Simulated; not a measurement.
# B7As2Mg2, r2SCAN: a self-consistent calculation at fixed positions

Program: an electronic-structure code (development build), plane waves with its own PAW datasets. The cell is a known structure type with other elements put in, at an estimated volume. It was generated, and needn't be a real material.

## Input

Lengths are in Å, energies in eV and positions fractional. Keys for the starting density, mixing and convergence are left out.

```yaml
crystal:
  lattice:
    - [3.205811, 4.142138, 0.0]
    - [3.205811, -4.142138, 0.0]
    - [1.112208, 0.0, -4.50097]
  atoms:
    - { symbol: B, position: [0.395, 0.065, 0.292] }
    - { symbol: B, position: [0.935, 0.605, 0.708] }
    - { symbol: B, position: [0.605, 0.935, 0.708] }
    - { symbol: B, position: [0.065, 0.395, 0.292] }
    - { symbol: As, position: [0.23, 0.23, 0.108] }
    - { symbol: As, position: [0.77, 0.77, 0.892] }
    - { symbol: B, position: [0.406, 0.406, 0.761] }
    - { symbol: B, position: [0.594, 0.594, 0.239] }
    - { symbol: B, position: [0.0, 0.0, 0.0] }
    - { symbol: Mg, position: [0.303, 0.697, 0.5] }
    - { symbol: Mg, position: [0.697, 0.303, 0.5] }
kpoints:
  mp_grid: { grid: [4, 4, 4], shift: [0.0, 0.0, 0.5] }
magnetization:
  spin_polarized: false
scf:
  occupations: { method: fermi_dirac }
  lower_state_search: "off"
hamiltonian:
  pseudopotentials: { kind: paw }
  xc: r2scan
basis:
  ecutwfc: 500
```

## Result

- Free energy: -14640.9610 eV per cell, -1330.9965 eV per atom (its zero depends on the PAW datasets)
- Energy extrapolated to zero smearing: -14640.8804 eV per cell
- Valence electrons: 71
- k-points at the start of the run: 20
- Spin: not polarised

Electrons near each atom are the smooth valence density's integral over a sphere (radii in Å: B 1.15, As 1.40, Mg 1.40). The spheres may overlap, only waves up to 11 Å⁻¹ are summed, and the values aren't ionic charges.

| Atom | Electrons |
|---|---|
| B 1 | 3.42 |
| B 2 | 3.42 |
| B 3 | 3.42 |
| B 4 | 3.42 |
| As 5 | 16.42 |
| As 6 | 16.42 |
| B 7 | 3.12 |
| B 8 | 3.12 |
| B 9 | 3.75 |
| Mg 10 | 10.35 |
| Mg 11 | 10.35 |

Long-wave Fourier components of the smooth valence density, as its integral over the cell times exp(-iG·r), in electrons:

| h k l | d, Å | Re | Im |
|---|---|---|---|
| 0 1 0 | 4.976 | -3.35 | 0.00 |
| 1 0 0 | 4.976 | -3.35 | 0.00 |
| 0 0 1 | 4.501 | 2.54 | 0.00 |
| 1 -1 0 | 4.142 | 13.0 | 0.00 |
| 0 1 1 | 3.711 | -6.86 | 0.00 |
| 1 0 1 | 3.711 | -6.86 | 0.00 |
| 1 1 0 | 3.112 | -8.49 | 0.00 |
| 0 1 -1 | 3.059 | 21.9 | 0.00 |
| 1 0 -1 | 3.059 | 21.9 | 0.00 |
| 1 -1 1 | 3.048 | 29.6 | 0.00 |
| 1 -1 -1 | 3.048 | 29.6 | 0.00 |
| 1 1 1 | 2.907 | -33.2 | 0.00 |
| 1 -2 0 | 2.524 | 12.2 | 0.00 |
| 2 -1 0 | 2.524 | 12.2 | 0.00 |

This state isn't known to be the ground state.
